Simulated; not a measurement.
# C2BNH8, PBE0: a self-consistent calculation at fixed positions

Program: an electronic-structure code (development build), plane waves with its own PAW datasets. The system is an isolated atom, molecule or cluster in a periodic box.

## Input

Lengths are in Å, energies in eV and positions fractional. Keys for the starting density, mixing and convergence are left out.

```yaml
crystal:
  lattice:
    - [13.613091, 0.0, 0.0]
    - [0.0, 12.075044, 0.0]
    - [0.0, 0.0, 12.747154]
  atoms:
    - { symbol: C, position: [0.591833289, 0.446515912, 0.435331801] }
    - { symbol: C, position: [0.527677516, 0.532310254, 0.486633237] }
    - { symbol: B, position: [0.418207395, 0.488656493, 0.51570264] }
    - { symbol: "N", position: [0.56886696, 0.585444531, 0.580592937] }
    - { symbol: H, position: [0.607357197, 0.392559099, 0.499678864] }
    - { symbol: H, position: [0.547123328, 0.397426073, 0.371860929] }
    - { symbol: H, position: [0.651793378, 0.479674108, 0.396452905] }
    - { symbol: H, position: [0.512462236, 0.595868209, 0.425765306] }
    - { symbol: H, position: [0.412300904, 0.433194782, 0.590367413] }
    - { symbol: H, position: [0.348206622, 0.503056881, 0.464438039] }
    - { symbol: H, position: [0.581624869, 0.516662605, 0.628139071] }
    - { symbol: H, position: [0.638762611, 0.607440901, 0.549514915] }
kpoints:
  mp_grid: { grid: [1, 1, 1], shift: [0, 0, 0] }
magnetization:
  spin_polarized: false
scf:
  occupations: { method: fermi_dirac, width: 0.0108 }
hamiltonian:
  pseudopotentials: { kind: paw }
  xc: pbe0
basis:
  ecutwfc: 420
```

## Result

- Free energy: -1169.4360 eV per cell, -97.4530 eV per atom (its zero depends on the PAW datasets)
- Valence electrons: 24
- k-points at the start of the run: 1
- Spin: not polarised

Electrons near each atom are the smooth valence density's integral over a sphere (radii in Å: C 1.06, B 1.15, N 1.02, H 0.66). The spheres may overlap, only waves up to 11 Å⁻¹ are summed, and the values aren't ionic charges.

| Atom | Electrons |
|---|---|
| C 1 | 4.67 |
| C 2 | 4.71 |
| B 3 | 3.27 |
| N 4 | 5.39 |
| H 5 | 0.91 |
| H 6 | 0.79 |
| H 7 | 0.95 |
| H 8 | 0.87 |
| H 9 | 0.82 |
| H 10 | 0.82 |
| H 11 | 0.93 |
| H 12 | 0.90 |

Long-wave Fourier components of the smooth valence density, as its integral over the cell times exp(-iG·r), in electrons:

| h k l | d, Å | Re | Im |
|---|---|---|---|
| 1 0 0 | 13.613 | -20.2 | 5.05 |
| 0 0 1 | 12.747 | -21.2 | 0.45 |
| 0 1 0 | 12.075 | -21.3 | 1.43 |
| 1 0 1 | 9.305 | 18.2 | -4.74 |
| 1 0 -1 | 9.305 | 17.6 | -3.67 |
| 1 1 0 | 9.033 | 17.2 | -5.66 |
| 1 -1 0 | 9.033 | 18.6 | -2.71 |
| 0 1 1 | 8.766 | 16.9 | -1.55 |
| 0 1 -1 | 8.766 | 20.8 | -1.05 |
| 1 1 1 | 7.370 | -14.0 | 3.94 |
| 1 1 -1 | 7.370 | -16.6 | 5.65 |
| 1 -1 1 | 7.370 | -18.4 | 3.74 |
| 1 -1 -1 | 7.370 | -14.5 | 0.50 |
| 2 0 0 | 6.806 | 11.2 | -8.22 |

This state isn't known to be the ground state.
